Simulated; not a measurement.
# Er3NIn, a composed functional: a self-consistent calculation at fixed positions

Program: an electronic-structure code (development build), plane waves with its own PAW datasets. The cell is a known structure type with other elements put in, at an estimated volume. It was generated, and needn't be a real material.

## Input

Lengths are in Å, energies in eV and positions fractional. Keys for the starting density, mixing and convergence are left out.

```yaml
crystal:
  lattice:
    - [4.783627, 0.0, 0.0]
    - [0.0, 4.783627, 0.0]
    - [0.0, 0.0, 4.783627]
  atoms:
    - { symbol: Er, position: [0.5, 0.5, 0.0] }
    - { symbol: Er, position: [0.0, 0.5, 0.5] }
    - { symbol: Er, position: [0.5, 0.0, 0.5] }
    - { symbol: "N", position: [0.5, 0.5, 0.5] }
    - { symbol: In, position: [0.0, 0.0, 0.0] }
kpoints:
  mp_grid: { grid: [4, 4, 4], shift: [0.5, 0.5, 0.5] }
magnetization:
  spin_polarized: false
scf:
  occupations: { method: fermi_dirac }
  lower_state_search: "off"
hamiltonian:
  pseudopotentials: { kind: paw }
  xc: { exchange: { rpbe: 0.2, pbe: 0.8 }, correlation: pbe }
basis:
  ecutwfc: 420
```

## Result

- Free energy: -42253.3184 eV per cell, -8450.6637 eV per atom (its zero depends on the PAW datasets)
- Energy extrapolated to zero smearing: -42252.5071 eV per cell
- Valence electrons: 84
- k-points at the start of the run: 4
- Spin: not polarised

Electrons near each atom are the smooth valence density's integral over a sphere (radii in Å: Er 1.40, N 1.02, In 1.40). The spheres may overlap, only waves up to 11 Å⁻¹ are summed, and the values aren't ionic charges.

| Atom | Electrons |
|---|---|
| Er 1 | 20.09 |
| Er 2 | 20.09 |
| Er 3 | 20.09 |
| N 4 | 4.86 |
| In 5 | 11.56 |

Long-wave Fourier components of the smooth valence density, as its integral over the cell times exp(-iG·r), in electrons:

| h k l | d, Å | Re | Im |
|---|---|---|---|
| 0 0 1 | 4.784 | -12.3 | 0.00 |
| 0 1 0 | 4.784 | -12.3 | 0.00 |
| 1 0 0 | 4.784 | -12.3 | 0.00 |
| 0 1 1 | 3.382 | -3.41 | 0.00 |
| 0 1 -1 | 3.382 | -3.41 | 0.00 |
| 1 0 1 | 3.382 | -3.41 | 0.00 |
| 1 0 -1 | 3.382 | -3.41 | 0.00 |
| 1 1 0 | 3.382 | -3.41 | 0.00 |
| 1 -1 0 | 3.382 | -3.41 | 0.00 |
| 1 1 1 | 2.762 | 44.9 | 0.00 |
| 1 1 -1 | 2.762 | 44.9 | 0.00 |
| 1 -1 1 | 2.762 | 44.9 | 0.00 |
| 1 -1 -1 | 2.762 | 44.9 | 0.00 |
| 0 0 2 | 2.392 | 45.6 | 0.00 |

This state isn't known to be the ground state.
